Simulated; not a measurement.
# BaTiO3, HSE06: a self-consistent calculation at fixed positions

Program: an electronic-structure code (development build), plane waves with its own PAW datasets. The cell is strained, with displaced atoms. It was generated, and needn't be a real material.

## Input

Lengths are in Å, energies in eV and positions fractional. Keys for the starting density, mixing and convergence are left out.

```yaml
crystal:
  lattice:
    - [3.933784, 0.000916, -0.00395]
    - [0.011493, 3.941057, 0.001557]
    - [0.006629, 0.012137, 3.94067]
  atoms:
    - { symbol: Ba, position: [0.011367, 0.021738, 0.998099] }
    - { symbol: Ti, position: [0.482795, 0.493326, 0.4799], spin: 1.0 }
    - { symbol: O, position: [0.512988, 0.511104, 0.012426] }
    - { symbol: O, position: [0.014623, 0.508646, 0.533541] }
    - { symbol: O, position: [0.515531, 0.017297, 0.496503] }
kpoints:
  mp_grid: { grid: [3, 3, 3], shift: [0, 0, 0] }
magnetization:
  spin_polarized: true
scf:
  occupations: { method: gaussian, width: 0.2664 }
hamiltonian:
  pseudopotentials: { kind: paw }
  xc: hse06
basis:
  ecutwfc: 420
```

## Result

The hybrid ran on the mesh above. Its free energy and density were then corrected to a 5×5×5 mesh, by adding the change that a PBE run showed between the two meshes.

- Free energy: -10163.3476 eV per cell, -2032.6695 eV per atom (its zero depends on the PAW datasets)
- Valence electrons: 40
- k-points at the start of the run: 14
- Spin: collinear, with every site's spin moment under 0.01 μB

Electrons near each atom are the smooth valence density's integral over a sphere (radii in Å: Ba 1.40, Ti 1.40, O 0.95). The spheres may overlap, only waves up to 11 Å⁻¹ are summed, and the values aren't ionic charges.

| Atom | Electrons |
|---|---|
| Ba 1 | 7.48 |
| Ti 2 | 12.07 |
| O 3 | 5.79 |
| O 4 | 5.79 |
| O 5 | 5.79 |

Long-wave Fourier components of the smooth valence density, as its integral over the cell times exp(-iG·r), in electrons:

| h k l | d, Å | Re | Im |
|---|---|---|---|
| 0 1 0 | 3.941 | -8.53 | -1.00 |
| 0 0 1 | 3.941 | -8.32 | -0.47 |
| 1 0 0 | 3.934 | -8.43 | -0.86 |
| 0 1 1 | 2.792 | 5.14 | 0.68 |
| 1 1 0 | 2.788 | 5.28 | 1.30 |
| 1 0 1 | 2.785 | 5.38 | 3.08 |
| 1 0 -1 | 2.783 | 5.29 | -1.38 |
| 0 1 -1 | 2.782 | 5.24 | 0.20 |
| 1 -1 0 | 2.780 | 5.28 | 0.70 |
| 1 1 1 | 2.279 | 6.79 | -4.65 |
| 1 -1 -1 | 2.274 | 6.93 | 1.26 |
| 1 1 -1 | 2.273 | 6.83 | -1.35 |
| 1 -1 1 | 2.269 | 6.92 | -2.04 |
| 0 2 0 | 1.970 | 14.3 | -1.25 |

This state isn't known to be the ground state. A hybrid can settle in a wrong state on a partly filled d or f shell, so these values are doubtful.
